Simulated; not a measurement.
# CrBaO3, r2SCAN with spin-orbit coupling: a self-consistent calculation at fixed positions

Program: an electronic-structure code (development build), plane waves with its own PAW datasets. The cell is a known structure type with other elements put in, at an estimated volume. It was generated, and needn't be a real material.

## Input

Lengths are in Å, energies in eV and positions fractional. Keys for the starting density, mixing and convergence are left out.

```yaml
crystal:
  lattice:
    - [3.911268, 0.0, 0.0]
    - [0.0, 3.911268, 0.0]
    - [0.0, 0.0, 3.911268]
  atoms:
    - { symbol: Cr, position: [0.0, 0.0, 0.0], spin: 3, spin_axis: [0.0, 0.0, 1.0] }
    - { symbol: Ba, position: [0.5, 0.5, 0.5] }
    - { symbol: O, position: [0.5, 0.0, 0.0] }
    - { symbol: O, position: [0.0, 0.5, 0.0] }
    - { symbol: O, position: [0.0, 0.0, 0.5] }
kpoints:
  mp_grid: { grid: [5, 5, 5], shift: [0.0, 0.0, 0.0] }
magnetization:
  noncollinear: true
  spin_orbit: true
scf:
  occupations: { method: fermi_dirac }
hamiltonian:
  pseudopotentials: { kind: paw_fr }
  xc: r2scan
basis:
  ecutwfc: 500
```

## Result

- Free energy: -11043.5237 eV per cell, -2208.7047 eV per atom (its zero depends on the PAW datasets)
- Energy extrapolated to zero smearing: -11043.4712 eV per cell
- Valence electrons: 42
- k-points at the start of the run: 18
- Spin: spinor wavefunctions
- Total spin moment of the cell: about (0.0, 0.0, 2.0) μB

Electrons near each atom are the smooth valence density's integral over a sphere (radii in Å: Cr 1.40, Ba 1.40, O 0.95). The spheres may overlap, only waves up to 11 Å⁻¹ are summed, and the values aren't ionic charges. The spin moments are the program's own, under a smooth weight round each atom that overlaps its neighbours', so an atom can show some of a neighbour's spin and they needn't add up to the total.

| Atom | Electrons | Spin moment (x, y, z), μB |
|---|---|---|
| Cr 1 | 14.21 | 0.00, 0.00, 1.90 |
| Ba 2 | 7.48 | 0.00, 0.00, -0.01 |
| O 3 | 5.73 | 0.00, 0.00, 0.16 |
| O 4 | 5.73 | 0.00, 0.00, 0.16 |
| O 5 | 5.73 | 0.00, 0.00, 0.16 |

Long-wave Fourier components of the smooth valence density, as the integral over the cell of the density times exp(-iG·r), in electrons:

| h k l | d, Å | Re | Im |
|---|---|---|---|
| 0 0 1 | 3.911 | 10.6 | 0.00 |
| 0 1 0 | 3.911 | 10.6 | 0.00 |
| 1 0 0 | 3.911 | 10.6 | 0.00 |
| 0 1 1 | 2.766 | 7.32 | 0.00 |
| 0 1 -1 | 2.766 | 7.32 | 0.00 |
| 1 0 1 | 2.766 | 7.32 | 0.00 |
| 1 0 -1 | 2.766 | 7.32 | 0.00 |
| 1 1 0 | 2.766 | 7.32 | 0.00 |
| 1 -1 0 | 2.766 | 7.32 | 0.00 |
| 1 1 1 | 2.258 | -4.89 | 0.00 |
| 1 1 -1 | 2.258 | -4.89 | 0.00 |
| 1 -1 1 | 2.258 | -4.89 | 0.00 |
| 1 -1 -1 | 2.258 | -4.89 | 0.00 |
| 0 0 2 | 1.956 | 16.0 | 0.00 |

This state isn't known to be the ground state.
